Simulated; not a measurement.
# Cu2S4Fe2O2Si2Hf2, r2SCAN: a self-consistent calculation at fixed positions

Program: an electronic-structure code (development build), plane waves with its own PAW datasets. The cell is a stack of two films. It was generated, and needn't be a real material.

## Input

Lengths are in Å, energies in eV and positions fractional. Keys for the starting density, mixing and convergence are left out.

```yaml
crystal:
  lattice:
    - [8.245549, 0.056756, -0.089654]
    - [0.025034, 3.554952, -0.008945]
    - [-0.089054, -0.020144, 8.1326]
  atoms:
    - { symbol: Cu, position: [0.650572, 0.819234, 0.381845] }
    - { symbol: Cu, position: [0.656035, 0.295927, 0.119893] }
    - { symbol: S, position: [0.523142, 0.314818, 0.369295] }
    - { symbol: S, position: [0.832035, 0.774902, 0.124316] }
    - { symbol: Fe, position: [0.145693, 0.300946, 0.109512] }
    - { symbol: Fe, position: [0.170463, 0.829708, 0.368203] }
    - { symbol: O, position: [0.093514, 0.317846, 0.418722] }
    - { symbol: O, position: [0.225121, 0.824337, 0.134986] }
    - { symbol: Si, position: [0.668772, 0.123469, 0.657026] }
    - { symbol: Si, position: [0.671369, 0.633625, 0.835893] }
    - { symbol: S, position: [0.291623, 0.213286, 0.836935] }
    - { symbol: S, position: [0.046194, 0.698232, 0.630188] }
    - { symbol: Hf, position: [0.946781, 0.135956, 0.794006] }
    - { symbol: Hf, position: [0.391928, 0.670894, 0.606458] }
kpoints:
  mp_grid: { grid: [3, 5, 3], shift: [0.5, 0.5, 0.5] }
magnetization:
  spin_polarized: false
scf:
  occupations: { method: gaussian, width: 0.0161 }
  lower_state_search: "off"
hamiltonian:
  pseudopotentials: { kind: paw }
  xc: r2scan
basis:
  ecutwfc: 500
```

## Result

- Free energy: -59735.1981 eV per cell, -4266.7999 eV per atom (its zero depends on the PAW datasets)
- Energy extrapolated to zero smearing: -59735.1972 eV per cell
- Valence electrons: 166
- k-points at the start of the run: 23
- Spin: not polarised

Electrons near each atom are the smooth valence density's integral over a sphere (radii in Å: Cu 1.40, S 1.32, Fe 1.40, O 0.95, Si 1.40, Hf 1.40). The spheres may overlap, only waves up to 11 Å⁻¹ are summed, and the values aren't ionic charges.

| Atom | Electrons |
|---|---|
| Cu 1 | 19.10 |
| Cu 2 | 18.62 |
| S 3 | 5.81 |
| S 4 | 5.32 |
| Fe 5 | 15.73 |
| Fe 6 | 16.07 |
| O 7 | 5.58 |
| O 8 | 5.65 |
| Si 9 | 3.70 |
| Si 10 | 3.48 |
| S 11 | 5.30 |
| S 12 | 5.69 |
| Hf 13 | 24.17 |
| Hf 14 | 23.86 |

Long-wave Fourier components of the smooth valence density, as its integral over the cell times exp(-iG·r), in electrons:

| h k l | d, Å | Re | Im |
|---|---|---|---|
| 1 0 0 | 8.243 | 3.30 | -6.98 |
| 0 0 1 | 8.131 | -13.1 | -7.70 |
| 1 0 -1 | 5.853 | 16.8 | 1.54 |
| 1 0 1 | 5.727 | 23.2 | 24.6 |
| 2 0 0 | 4.122 | -4.90 | -28.9 |
| 0 0 2 | 4.066 | -10.9 | -10.2 |
| 2 0 -1 | 3.709 | 49.0 | -36.6 |
| 1 0 -2 | 3.678 | -4.91 | -23.9 |
| 2 0 1 | 3.644 | -67.8 | 25.6 |
| 1 0 2 | 3.615 | -27.6 | 8.02 |
| 0 1 0 | 3.555 | 6.86 | 0.82 |
| 1 1 0 | 3.281 | 29.8 | -14.9 |
| 0 1 -1 | 3.263 | -4.95 | -47.7 |
| 0 1 1 | 3.251 | 4.29 | -41.9 |

This state isn't known to be the ground state.
